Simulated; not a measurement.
# OsHf, PBE: a self-consistent calculation at fixed positions

Program: an electronic-structure code (development build), plane waves with its own PAW datasets. The cell matches entry 1523505 of the Crystallography Open Database, at 0.997 times its volume per atom.

## Input

Lengths are in Å, energies in eV and positions fractional. Keys for the starting density, mixing and convergence are left out.

```yaml
crystal:
  lattice:
    - [3.235213, 0.0, 0.0]
    - [0.0, 3.235213, 0.0]
    - [0.0, 0.0, 3.235213]
  atoms:
    - { symbol: Os, position: [0.5, 0.5, 0.5] }
    - { symbol: Hf, position: [0.0, 0.0, 0.0] }
kpoints:
  mp_grid: { grid: [6, 6, 6], shift: [0.5, 0.5, 0.5] }
magnetization:
  spin_polarized: false
scf:
  occupations: { method: fermi_dirac }
  lower_state_search: "off"
hamiltonian:
  pseudopotentials: { kind: paw }
  xc: pbe
basis:
  ecutwfc: 420
```

## Result

- Free energy: -27107.2365 eV per cell, -13553.6182 eV per atom (its zero depends on the PAW datasets)
- Energy extrapolated to zero smearing: -27107.2326 eV per cell
- Valence electrons: 42
- k-points at the start of the run: 10
- Spin: not polarised

Electrons near each atom are the smooth valence density's integral over a sphere (radii in Å: Os 1.40, Hf 1.40). The spheres may overlap, only waves up to 11 Å⁻¹ are summed, and the values aren't ionic charges.

| Atom | Electrons |
|---|---|
| Os 1 | 14.98 |
| Hf 2 | 24.25 |

Long-wave Fourier components of the smooth valence density, as its integral over the cell times exp(-iG·r), in electrons:

| h k l | d, Å | Re | Im |
|---|---|---|---|
| 0 0 1 | 3.235 | 8.44 | 0.00 |
| 0 1 0 | 3.235 | 8.44 | 0.00 |
| 1 0 0 | 3.235 | 8.44 | 0.00 |
| 0 1 1 | 2.288 | 20.4 | 0.00 |
| 0 1 -1 | 2.288 | 20.4 | 0.00 |
| 1 0 1 | 2.288 | 20.4 | 0.00 |
| 1 0 -1 | 2.288 | 20.4 | 0.00 |
| 1 1 0 | 2.288 | 20.4 | 0.00 |
| 1 -1 0 | 2.288 | 20.4 | 0.00 |
| 1 1 1 | 1.868 | 6.77 | 0.00 |
| 1 1 -1 | 1.868 | 6.77 | 0.00 |
| 1 -1 1 | 1.868 | 6.77 | 0.00 |
| 1 -1 -1 | 1.868 | 6.77 | 0.00 |
| 0 0 2 | 1.618 | 12.1 | 0.00 |

This state isn't known to be the ground state.
